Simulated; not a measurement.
# Se4Pd2O10, PBE: a self-consistent calculation at fixed positions

Program: an electronic-structure code (development build), plane waves with its own PAW datasets. The cell matches entry 4333284 of the Crystallography Open Database, at 1.035 times its volume per atom.

## Input

Lengths are in Å, energies in eV and positions fractional. Keys for the starting density, mixing and convergence are left out.

```yaml
crystal:
  lattice:
    - [0.0, 5.613905, 0.0]
    - [6.169024, -2.806952, 0.0]
    - [2.23836, 0.0, -6.930077]
  atoms:
    - { symbol: Se, position: [0.45063, 0.72288, 0.3207] }
    - { symbol: Se, position: [0.72775, 0.27712, 0.1793] }
    - { symbol: Se, position: [0.54937, 0.27712, 0.6793] }
    - { symbol: Se, position: [0.27225, 0.72288, 0.8207] }
    - { symbol: Pd, position: [0.0, 0.0, 0.5] }
    - { symbol: Pd, position: [0.0, 0.0, 0.0] }
    - { symbol: O, position: [0.6414, 0.7428, 0.5029] }
    - { symbol: O, position: [0.8986, 0.2572, 0.9971] }
    - { symbol: O, position: [0.3586, 0.2572, 0.4971] }
    - { symbol: O, position: [0.1014, 0.7428, 0.0029] }
    - { symbol: O, position: [0.4484, 0.0, 0.25] }
    - { symbol: O, position: [0.5516, 1.0, 0.75] }
    - { symbol: O, position: [0.6422, 0.742, 0.1313] }
    - { symbol: O, position: [0.9002, 0.258, 0.3687] }
    - { symbol: O, position: [0.3578, 0.258, 0.8687] }
    - { symbol: O, position: [0.0998, 0.742, 0.6313] }
kpoints:
  mp_grid: { grid: [4, 3, 3], shift: [0.5, 0.5, 0.5] }
magnetization:
  spin_polarized: false
scf:
  occupations: { method: fermi_dirac }
  lower_state_search: "off"
hamiltonian:
  pseudopotentials: { kind: paw }
  xc: pbe
basis:
  ecutwfc: 420
```

## Result

- Free energy: -41481.8536 eV per cell, -2592.6158 eV per atom (its zero depends on the PAW datasets)
- Energy extrapolated to zero smearing: -41481.8510 eV per cell
- Valence electrons: 160
- k-points at the start of the run: 18
- Spin: not polarised

Electrons near each atom are the smooth valence density's integral over a sphere (radii in Å: Se 1.40, Pd 1.40, O 0.95). The spheres may overlap, only waves up to 11 Å⁻¹ are summed, and the values aren't ionic charges.

| Atom | Electrons |
|---|---|
| Se 1 | 16.44 |
| Se 2 | 16.44 |
| Se 3 | 16.44 |
| Se 4 | 16.44 |
| Pd 5 | 17.40 |
| Pd 6 | 17.40 |
| O 7 | 5.74 |
| O 8 | 5.74 |
| O 9 | 5.74 |
| O 10 | 5.74 |
| O 11 | 5.75 |
| O 12 | 5.75 |
| O 13 | 5.74 |
| O 14 | 5.74 |
| O 15 | 5.74 |
| O 16 | 5.74 |

Long-wave Fourier components of the smooth valence density, as its integral over the cell times exp(-iG·r), in electrons:

| h k l | d, Å | Re | Im |
|---|---|---|---|
| 0 1 0 | 5.870 | 31.0 | 0.00 |
| 1 0 0 | 5.065 | -5.31 | 0.00 |
| 1 -1 0 | 5.065 | -5.31 | 0.00 |
| 1 0 1 | 4.375 | 36.1 | 0.00 |
| 1 -1 -1 | 4.375 | -36.1 | 0.00 |
| 1 0 -1 | 3.853 | -8.40 | 0.00 |
| 1 -1 1 | 3.853 | 8.40 | 0.00 |
| 0 1 2 | 3.490 | 4.75 | 0.00 |
| 0 0 2 | 3.465 | 4.62 | 0.00 |
| 1 1 1 | 3.241 | -22.3 | 0.00 |
| 1 -2 -1 | 3.241 | 22.3 | 0.00 |
| 1 1 0 | 3.211 | 44.4 | 0.00 |
| 1 -2 0 | 3.211 | 44.4 | 0.00 |
| 1 -1 -2 | 3.055 | 71.3 | 0.00 |

This state isn't known to be the ground state.
